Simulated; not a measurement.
# Al2Sn2, PBE0: a self-consistent calculation at fixed positions

Program: an electronic-structure code (development build), plane waves with its own PAW datasets. The cell is a known structure type with other elements put in, then strained and with its atoms displaced. It was generated, and needn't be a real material.

## Input

Lengths are in Å, energies in eV and positions fractional. Keys for the starting density, mixing and convergence are left out.

```yaml
crystal:
  lattice:
    - [2.02831, 3.574737, 0.001973]
    - [-2.075384, 3.601914, 0.036482]
    - [-0.045699, 0.029401, 5.5573]
  atoms:
    - { symbol: Al, position: [0.975845, 0.978615, 0.02242] }
    - { symbol: Al, position: [0.979148, 0.000672, 0.482076] }
    - { symbol: Sn, position: [0.354796, 0.383815, 0.242266] }
    - { symbol: Sn, position: [0.672465, 0.665144, 0.74353] }
kpoints:
  mp_grid: { grid: [3, 3, 2], shift: [0, 0, 0] }
magnetization:
  spin_polarized: false
scf:
  occupations: { method: fermi_dirac }
hamiltonian:
  pseudopotentials: { kind: paw }
  xc: pbe0
basis:
  ecutwfc: 420
```

## Result

The hybrid ran on the mesh above. Its free energy and density were then corrected to a 5×5×3 mesh, by adding the change that a PBE run showed between the two meshes.

- Free energy: -13129.3925 eV per cell, -3282.3481 eV per atom (its zero depends on the PAW datasets)
- Valence electrons: 34
- k-points at the start of the run: 10
- Spin: not polarised

Electrons near each atom are the smooth valence density's integral over a sphere (radii in Å: Al 1.40, Sn 1.40). The spheres may overlap, only waves up to 11 Å⁻¹ are summed, and the values aren't ionic charges.

| Atom | Electrons |
|---|---|
| Al 1 | 2.36 |
| Al 2 | 2.31 |
| Sn 3 | 12.52 |
| Sn 4 | 12.36 |

Long-wave Fourier components of the smooth valence density, as its integral over the cell times exp(-iG·r), in electrons:

| h k l | d, Å | Re | Im |
|---|---|---|---|
| 0 0 1 | 5.556 | 0.09 | -0.47 |
| 1 1 0 | 3.588 | -3.77 | 1.79 |
| 0 1 0 | 3.582 | -9.89 | 1.96 |
| 1 0 0 | 3.542 | -8.27 | 1.16 |
| 0 1 1 | 3.038 | -12.7 | 1.30 |
| 1 1 1 | 3.029 | 15.3 | -3.10 |
| 1 1 -1 | 3.000 | -15.0 | 4.61 |
| 1 0 -1 | 2.999 | 13.5 | -1.60 |
| 0 1 -1 | 2.984 | 12.2 | -2.23 |
| 1 0 1 | 2.974 | -13.6 | 0.41 |
| 0 0 2 | 2.778 | -14.5 | -1.39 |
| 0 1 2 | 2.216 | 7.28 | -0.44 |
| 1 1 2 | 2.208 | 3.50 | -0.59 |
| 1 0 -2 | 2.196 | 6.17 | -1.08 |

This state isn't known to be the ground state.
